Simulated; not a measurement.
# Hf2Co4Sn2, PBE: a self-consistent calculation at fixed positions

Program: an electronic-structure code (development build), plane waves with its own PAW datasets. The cell is strained, with displaced atoms. It was generated, and needn't be a real material.

## Input

Lengths are in Å, energies in eV and positions fractional. Keys for the starting density, mixing and convergence are left out.

```yaml
crystal:
  lattice:
    - [-3.224991, 0.065518, 3.141667]
    - [3.212865, -0.02068, 3.129541]
    - [-0.086198, 6.344558, 0.044838]
  atoms:
    - { symbol: Hf, position: [0.971225, 0.94986, 0.022303] }
    - { symbol: Hf, position: [0.543085, 0.538508, 0.525433] }
    - { symbol: Co, position: [0.000973, 0.501251, 0.240523] }
    - { symbol: Co, position: [0.480402, 0.999235, 0.712407] }
    - { symbol: Co, position: [0.005387, 0.451743, 0.72381] }
    - { symbol: Co, position: [0.479345, 0.030177, 0.262797] }
    - { symbol: Sn, position: [0.013946, 0.992028, 0.50901] }
    - { symbol: Sn, position: [0.492899, 0.437391, 0.99367] }
kpoints:
  mp_grid: { grid: [4, 4, 3], shift: [0.0, 0.0, 0.0] }
magnetization:
  spin_polarized: false
scf:
  occupations: { method: fermi_dirac }
  lower_state_search: "off"
hamiltonian:
  pseudopotentials: { kind: paw }
  xc: pbe
basis:
  ecutwfc: 420
```

## Result

- Free energy: -63996.9344 eV per cell, -7999.6168 eV per atom (its zero depends on the PAW datasets)
- Energy extrapolated to zero smearing: -63996.7812 eV per cell
- Valence electrons: 148
- k-points at the start of the run: 26
- Spin: not polarised

Electrons near each atom are the smooth valence density's integral over a sphere (radii in Å: Hf 1.40, Co 1.39, Sn 1.40). The spheres may overlap, only waves up to 11 Å⁻¹ are summed, and the values aren't ionic charges.

| Atom | Electrons |
|---|---|
| Hf 1 | 23.98 |
| Hf 2 | 24.20 |
| Co 3 | 16.75 |
| Co 4 | 16.90 |
| Co 5 | 16.81 |
| Co 6 | 16.73 |
| Sn 7 | 12.56 |
| Sn 8 | 12.43 |

Long-wave Fourier components of the smooth valence density, as the integral over the cell of the density times exp(-iG·r), in electrons:

| h k l | d, Å | Re | Im |
|---|---|---|---|
| 0 0 1 | 6.342 | -6.58 | 1.05 |
| 1 0 0 | 4.499 | 0.58 | 3.81 |
| 0 1 0 | 4.484 | 0.76 | 1.13 |
| 1 0 1 | 3.721 | 21.6 | -6.11 |
| 0 1 -1 | 3.676 | 14.1 | 2.87 |
| 0 1 1 | 3.646 | 17.5 | -6.61 |
| 1 0 -1 | 3.620 | 21.4 | 4.67 |
| 1 -1 0 | 3.218 | 1.95 | -8.50 |
| 0 0 2 | 3.171 | 1.78 | -20.7 |
| 1 1 0 | 3.135 | -3.76 | -1.18 |
| 1 -1 1 | 2.901 | -2.17 | -1.72 |
| 1 -1 -1 | 2.839 | 11.0 | -4.99 |
| 1 1 1 | 2.827 | 12.5 | 22.3 |
| 1 1 -1 | 2.795 | -3.50 | 18.3 |

This state isn't known to be the ground state. Spin polarisation was switched off, and a magnetic state may lie much lower.
